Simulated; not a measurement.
# Cu2ErGe2, a composed functional: a self-consistent calculation at fixed positions

Program: an electronic-structure code (development build), plane waves with its own PAW datasets. The cell is disordered. It was generated, and needn't be a real material.

## Input

Lengths are in Å, energies in eV and positions fractional. Keys for the starting density, mixing and convergence are left out.

```yaml
crystal:
  lattice:
    - [4.365765, -0.553128, -0.392652]
    - [-0.17924, 4.674126, 0.386038]
    - [0.541772, 0.469472, 4.514146]
  atoms:
    - { symbol: Cu, position: [0.233245, 0.369583, 0.254064] }
    - { symbol: Cu, position: [0.260469, 0.829033, 0.849925] }
    - { symbol: Er, position: [0.768599, 0.341415, 0.811968] }
    - { symbol: Ge, position: [0.037833, 0.808674, 0.355447] }
    - { symbol: Ge, position: [0.572876, 0.000152, 0.377087] }
kpoints:
  mp_grid: { grid: [4, 4, 4], shift: [0.5, 0.0, 0.0] }
magnetization:
  spin_polarized: false
scf:
  occupations: { method: fermi_dirac }
  lower_state_search: standard
hamiltonian:
  pseudopotentials: { kind: paw }
  xc: { exchange: r2scan, correlation: pbesol }
basis:
  ecutwfc: 500
```

## Result

- Free energy: -33995.9167 eV per cell, -6799.1833 eV per atom (its zero depends on the PAW datasets)
- Energy extrapolated to zero smearing: -33995.7049 eV per cell
- Valence electrons: 88
- k-points at the start of the run: 32
- Spin: not polarised

Electrons near each atom are the smooth valence density's integral over a sphere (radii in Å: Cu 1.40, Er 1.40, Ge 1.40). The spheres may overlap, only waves up to 11 Å⁻¹ are summed, and the values aren't ionic charges.

| Atom | Electrons |
|---|---|
| Cu 1 | 18.59 |
| Cu 2 | 18.62 |
| Er 3 | 19.96 |
| Ge 4 | 13.32 |
| Ge 5 | 13.28 |

Long-wave Fourier components of the smooth valence density, as its integral over the cell times exp(-iG·r), in electrons:

| h k l | d, Å | Re | Im |
|---|---|---|---|
| 0 1 0 | 4.546 | 2.72 | -1.59 |
| 0 0 1 | 4.492 | 0.66 | -4.07 |
| 1 0 0 | 4.349 | 3.55 | -13.2 |
| 0 1 1 | 3.538 | -11.0 | -4.53 |
| 1 -1 0 | 3.461 | -26.3 | -7.52 |
| 1 0 1 | 3.203 | -14.9 | -6.67 |
| 1 0 -1 | 3.051 | 15.5 | -2.35 |
| 0 1 -1 | 2.936 | -4.86 | -1.20 |
| 1 1 0 | 2.899 | 8.41 | 4.11 |
| 1 -1 -1 | 2.887 | -24.3 | 23.4 |
| 1 1 1 | 2.621 | 43.9 | 16.2 |
| 1 -1 1 | 2.615 | 9.13 | -28.4 |
| 1 1 -1 | 2.284 | -15.3 | -42.0 |
| 0 2 0 | 2.273 | -10.4 | 39.0 |

This state isn't known to be the ground state.
